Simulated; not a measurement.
# C4O4, PBE: a self-consistent calculation at fixed positions

Program: an electronic-structure code (development build), plane waves with its own PAW datasets. The cell is strained, with displaced atoms. It was generated, and needn't be a real material.

## Input

Lengths are in Å, energies in eV and positions fractional. Keys for the starting density, mixing and convergence are left out.

```yaml
crystal:
  lattice:
    - [5.70035114, 0.06160791, 0.03610355]
    - [0.06160791, 5.78398789, 0.05121414]
    - [0.03610355, 0.05121414, 5.86220606]
  atoms:
    - { symbol: C, position: [0.95776399, 0.97190966, 0.95135532] }
    - { symbol: C, position: [0.54936794, 0.02964973, 0.45584009] }
    - { symbol: C, position: [0.47372358, 0.54798917, 0.04495449] }
    - { symbol: C, position: [0.06638942, 0.47111228, 0.52931878] }
    - { symbol: O, position: [0.06180879, 0.05801859, 0.05424878] }
    - { symbol: O, position: [0.43395339, 0.93898553, 0.55145299] }
    - { symbol: O, position: [0.55033326, 0.44326318, 0.95715797] }
    - { symbol: O, position: [0.910728, 0.56442849, 0.44549581] }
kpoints:
  mp_grid: { grid: [3, 3, 3], shift: [0.0, 0.5, 0.0] }
magnetization:
  spin_polarized: false
scf:
  occupations: { method: fermi_dirac }
  lower_state_search: "off"
hamiltonian:
  pseudopotentials: { kind: paw }
  xc: pbe
basis:
  ecutwfc: 420
```

## Result

- Free energy: -3258.2072 eV per cell, -407.2759 eV per atom (its zero depends on the PAW datasets)
- Energy extrapolated to zero smearing: -3258.2072 eV per cell
- Valence electrons: 40
- k-points at the start of the run: 14
- Spin: not polarised

Electrons near each atom are the smooth valence density's integral over a sphere (radii in Å: C 1.06, O 0.95). The spheres may overlap, only waves up to 11 Å⁻¹ are summed, and the values aren't ionic charges.

| Atom | Electrons |
|---|---|
| C 1 | 5.56 |
| C 2 | 5.49 |
| C 3 | 6.17 |
| C 4 | 4.68 |
| O 5 | 6.28 |
| O 6 | 6.26 |
| O 7 | 6.52 |
| O 8 | 5.97 |

Long-wave Fourier components of the smooth valence density, as its integral over the cell times exp(-iG·r), in electrons:

| h k l | d, Å | Re | Im |
|---|---|---|---|
| 0 0 1 | 5.861 | 0.00 | -0.76 |
| 0 1 0 | 5.782 | 0.17 | 0.77 |
| 1 0 0 | 5.699 | -0.81 | 0.36 |
| 0 1 1 | 4.153 | -0.12 | -3.95 |
| 1 0 1 | 4.111 | 0.67 | -3.05 |
| 1 1 0 | 4.103 | 0.49 | -4.54 |
| 0 1 -1 | 4.081 | -0.07 | -5.08 |
| 1 0 -1 | 4.061 | -0.48 | 2.34 |
| 1 -1 0 | 4.016 | 1.36 | -3.80 |
| 1 1 1 | 3.395 | 23.4 | 0.61 |
| 1 1 -1 | 3.328 | 24.2 | -0.69 |
| 1 -1 -1 | 3.318 | 23.6 | 1.12 |
| 1 -1 1 | 3.308 | 22.8 | -0.10 |
| 0 0 2 | 2.931 | 21.0 | 0.06 |

This state isn't known to be the ground state.
